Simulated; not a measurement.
# Pd2Rb4Cl12, PBE +U: a self-consistent calculation at fixed positions

Program: an electronic-structure code (development build), plane waves with its own PAW datasets. The cell is a slab in vacuum. It was generated, and needn't be a real material.

## Input

Lengths are in Å, energies in eV and positions fractional. Keys for the starting density, mixing and convergence are left out.

```yaml
crystal:
  lattice:
    - [6.865315, 0.0, 0.0]
    - [0.110563, 6.973984, 0.0]
    - [0.0, 0.0, 25.996348]
  atoms:
    - { symbol: Pd, position: [0.629601, 0.399887, 0.146518], spin: 1.0 }
    - { symbol: Pd, position: [0.092845, 0.880324, 0.346608], spin: -1.0 }
    - { symbol: Rb, position: [0.121651, 0.369461, 0.049621] }
    - { symbol: Rb, position: [0.608045, 0.839962, 0.249947] }
    - { symbol: Rb, position: [0.598286, 0.879487, 0.049624] }
    - { symbol: Rb, position: [0.07778, 0.394465, 0.254183] }
    - { symbol: Cl, position: [0.107142, 0.920768, 0.039391] }
    - { symbol: Cl, position: [0.596236, 0.352232, 0.239194] }
    - { symbol: Cl, position: [0.864803, 0.606215, 0.151772] }
    - { symbol: Cl, position: [0.311936, 0.123021, 0.346955] }
    - { symbol: Cl, position: [0.614394, 0.404936, 0.052545] }
    - { symbol: Cl, position: [0.091864, 0.882276, 0.25617] }
    - { symbol: Cl, position: [0.413929, 0.125533, 0.156249] }
    - { symbol: Cl, position: [0.847333, 0.594933, 0.340576] }
    - { symbol: Cl, position: [0.340152, 0.628031, 0.147582] }
    - { symbol: Cl, position: [0.832496, 0.127959, 0.34229] }
    - { symbol: Cl, position: [0.87911, 0.144625, 0.150955] }
    - { symbol: Cl, position: [0.343596, 0.608813, 0.348064] }
kpoints:
  mp_grid: { grid: [3, 3, 1], shift: [0.5, 0.5, 0.0] }
magnetization:
  spin_polarized: true
scf:
  occupations: { method: methfessel_paxton, width: 0.0496 }
hamiltonian:
  pseudopotentials: { kind: paw }
  xc: pbe
  hubbard:
    sites: [{ species: Pd, l: d, u_eff: 2.9 }]
    projectors: all-electron-ortho-atomic
basis:
  ecutwfc: 420
```

## Result

- Free energy: -39983.9121 eV per cell, -2221.3284 eV per atom (its zero depends on the PAW datasets)
- Energy extrapolated to zero smearing: -39983.9123 eV per cell
- Valence electrons: 156
- k-points at the start of the run: 5
- Spin: collinear
- Total spin moment of the cell: about 0.0 μB

Electrons near each atom are the smooth valence density's integral over a sphere (radii in Å: Pd 1.40, Rb 1.40, Cl 1.28). The spheres may overlap, only waves up to 11 Å⁻¹ are summed, and the values aren't ionic charges. The spin moments are the program's own, from other spheres that don't overlap.

| Atom | Electrons | Spin moment, μB |
|---|---|---|
| Pd 1 | 17.31 | -0.01 |
| Pd 2 | 17.09 | -0.23 |
| Rb 3 | 7.44 | 0.00 |
| Rb 4 | 7.45 | 0.00 |
| Rb 5 | 7.43 | 0.00 |
| Rb 6 | 7.46 | 0.00 |
| Cl 7 | 6.15 | 0.07 |
| Cl 8 | 6.12 | 0.00 |
| Cl 9 | 6.28 | 0.00 |
| Cl 10 | 6.14 | 0.01 |
| Cl 11 | 6.17 | 0.00 |
| Cl 12 | 6.12 | -0.06 |
| Cl 13 | 6.14 | 0.01 |
| Cl 14 | 6.07 | 0.10 |
| Cl 15 | 6.10 | 0.00 |
| Cl 16 | 6.07 | 0.03 |
| Cl 17 | 6.10 | 0.01 |
| Cl 18 | 6.05 | 0.07 |

Long-wave Fourier components of the smooth valence density, as its integral over the cell times exp(-iG·r), in electrons:

| h k l | d, Å | Re | Im |
|---|---|---|---|
| 0 0 1 | 25.996 | 31.2 | -116 |
| 0 0 2 | 12.998 | -35.1 | -18.3 |
| 0 0 3 | 8.665 | 18.9 | -17.3 |
| 0 1 0 | 6.974 | -3.73 | -0.72 |
| 1 0 0 | 6.864 | 3.67 | 3.54 |
| 0 1 1 | 6.736 | -14.2 | -9.06 |
| 0 1 -1 | 6.736 | -13.9 | -16.3 |
| 1 0 1 | 6.637 | -11.8 | 9.31 |
| 1 0 -1 | 6.637 | -19.3 | 15.9 |
| 0 0 4 | 6.499 | -26.5 | -29.1 |
| 0 1 2 | 6.145 | -18.4 | 22.7 |
| 0 1 -2 | 6.145 | 22.2 | -25.3 |
| 1 0 2 | 6.070 | 18.4 | 22.7 |
| 1 0 -2 | 6.070 | -24.3 | -28.7 |

This state isn't known to be the ground state.
